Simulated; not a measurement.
# Cu2GaSe4, r2SCAN: a self-consistent calculation at fixed positions

Program: an electronic-structure code (development build), plane waves with its own PAW datasets. The cell is a crystal's, with a point defect. It was generated, and needn't be a real material.

## Input

Lengths are in Å, energies in eV and positions fractional. Keys for the starting density, mixing and convergence are left out.

```yaml
crystal:
  lattice:
    - [0.014684, 5.621734, -0.057188]
    - [5.694922, 0.014684, -0.036614]
    - [2.890725, 2.874318, -5.571238]
  atoms:
    - { symbol: Cu, position: [0.995115, 0.976079, 0.995944] }
    - { symbol: Cu, position: [0.788781, 0.253024, 0.463375] }
    - { symbol: Ga, position: [0.538418, 0.531845, 0.927589] }
    - { symbol: Se, position: [0.373627, 0.336121, 0.769733] }
    - { symbol: Se, position: [0.608157, 0.08501, 0.291353] }
    - { symbol: Se, position: [0.825967, 0.917178, 0.711083] }
    - { symbol: Se, position: [0.12844, 0.645565, 0.273228] }
kpoints:
  mp_grid: { grid: [4, 4, 3], shift: [0.5, 0.5, 0.0] }
magnetization:
  spin_polarized: false
scf:
  occupations: { method: cold, width: 0.0924 }
  lower_state_search: "off"
hamiltonian:
  pseudopotentials: { kind: paw }
  xc: r2scan
basis:
  ecutwfc: 500
```

## Result

- Free energy: -38964.7591 eV per cell, -5566.3942 eV per atom (its zero depends on the PAW datasets)
- Energy extrapolated to zero smearing: -38964.7575 eV per cell
- Valence electrons: 115
- k-points at the start of the run: 24
- Spin: not polarised

Electrons near each atom are the smooth valence density's integral over a sphere (radii in Å: Cu 1.40, Ga 1.40, Se 1.40). The spheres may overlap, only waves up to 11 Å⁻¹ are summed, and the values aren't ionic charges.

| Atom | Electrons |
|---|---|
| Cu 1 | 18.33 |
| Cu 2 | 18.95 |
| Ga 3 | 12.07 |
| Se 4 | 15.02 |
| Se 5 | 14.86 |
| Se 6 | 15.38 |
| Se 7 | 14.88 |

Long-wave Fourier components of the smooth valence density, as its integral over the cell times exp(-iG·r), in electrons:

| h k l | d, Å | Re | Im |
|---|---|---|---|
| 0 0 1 | 5.523 | 3.28 | 1.47 |
| 0 1 1 | 5.088 | 6.00 | 15.3 |
| 1 0 1 | 5.051 | 1.04 | -25.8 |
| 0 1 0 | 5.035 | 14.0 | -13.3 |
| 1 0 0 | 4.969 | 5.91 | 20.7 |
| 1 1 1 | 4.010 | 9.79 | -3.75 |
| 1 -1 0 | 3.990 | 8.30 | 5.64 |
| 1 1 2 | 3.282 | 37.0 | -32.5 |
| 1 -1 1 | 3.243 | 39.1 | 42.7 |
| 1 -1 -1 | 3.226 | 43.0 | -57.5 |
| 1 1 0 | 3.209 | 32.0 | 38.9 |
| 0 1 2 | 3.110 | 14.3 | -18.7 |
| 1 0 2 | 3.109 | 13.0 | 3.98 |
| 0 1 -1 | 3.074 | -0.77 | 18.1 |

This state isn't known to be the ground state.
